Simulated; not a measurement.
# P4Nb4Zr4, PBEsol: a self-consistent calculation at fixed positions

Program: an electronic-structure code (development build), plane waves with its own PAW datasets. The cell is strained, with displaced atoms. It was generated, and needn't be a real material.

## Input

Lengths are in Å, energies in eV and positions fractional. Keys for the starting density, mixing and convergence are left out.

```yaml
crystal:
  lattice:
    - [6.685538, 0.002337, 0.011329]
    - [0.001212, 3.523687, 0.052314]
    - [0.013716, 0.122148, 8.14198]
  atoms:
    - { symbol: P, position: [0.271458, 0.218071, 0.611906] }
    - { symbol: P, position: [0.241306, 0.714887, 0.163215] }
    - { symbol: P, position: [0.769553, 0.23957, 0.864258] }
    - { symbol: P, position: [0.749052, 0.719542, 0.363506] }
    - { symbol: Nb, position: [0.155308, 0.294588, 0.940294] }
    - { symbol: Nb, position: [0.36071, 0.806489, 0.44937] }
    - { symbol: Nb, position: [0.622115, 0.268547, 0.570438] }
    - { symbol: Nb, position: [0.876808, 0.713987, 0.066546] }
    - { symbol: Zr, position: [0.033123, 0.276597, 0.30588] }
    - { symbol: Zr, position: [0.459263, 0.722516, 0.846996] }
    - { symbol: Zr, position: [0.509591, 0.245104, 0.167206] }
    - { symbol: Zr, position: [0.977749, 0.749963, 0.684492] }
kpoints:
  mp_grid: { grid: [3, 5, 3], shift: [0.0, 0.5, 0.5] }
magnetization:
  spin_polarized: false
scf:
  occupations: { method: fermi_dirac }
  lower_state_search: "off"
hamiltonian:
  pseudopotentials: { kind: paw }
  xc: pbesol
basis:
  ecutwfc: 420
```

## Result

- Free energy: -37466.6802 eV per cell, -3122.2234 eV per atom (its zero depends on the PAW datasets)
- Energy extrapolated to zero smearing: -37466.5947 eV per cell
- Valence electrons: 120
- k-points at the start of the run: 23
- Spin: not polarised

Electrons near each atom are the smooth valence density's integral over a sphere (radii in Å: P 1.39, Nb 1.40, Zr 1.40). The spheres may overlap, only waves up to 11 Å⁻¹ are summed, and the values aren't ionic charges.

| Atom | Electrons |
|---|---|
| P 1 | 5.57 |
| P 2 | 5.43 |
| P 3 | 5.05 |
| P 4 | 4.99 |
| Nb 5 | 11.82 |
| Nb 6 | 12.13 |
| Nb 7 | 11.78 |
| Nb 8 | 11.80 |
| Zr 9 | 10.50 |
| Zr 10 | 10.29 |
| Zr 11 | 10.32 |
| Zr 12 | 10.23 |

Long-wave Fourier components of the smooth valence density, as its integral over the cell times exp(-iG·r), in electrons:

| h k l | d, Å | Re | Im |
|---|---|---|---|
| 0 0 1 | 8.139 | 2.36 | -0.79 |
| 1 0 0 | 6.686 | -0.78 | -4.99 |
| 1 0 1 | 5.175 | 8.55 | -1.95 |
| 1 0 -1 | 5.158 | 10.1 | 1.18 |
| 0 0 2 | 4.070 | 5.64 | -1.95 |
| 0 1 0 | 3.522 | -4.76 | -0.41 |
| 1 0 2 | 3.481 | 6.22 | -1.93 |
| 1 0 -2 | 3.471 | -16.1 | -1.41 |
| 2 0 0 | 3.343 | 12.7 | 2.97 |
| 0 1 1 | 3.268 | -11.5 | -0.25 |
| 0 1 -1 | 3.198 | 0.25 | 0.16 |
| 1 1 0 | 3.117 | -4.19 | 0.78 |
| 1 -1 0 | 3.116 | -2.86 | -4.19 |
| 2 0 1 | 3.096 | 3.57 | 0.65 |

This state isn't known to be the ground state.
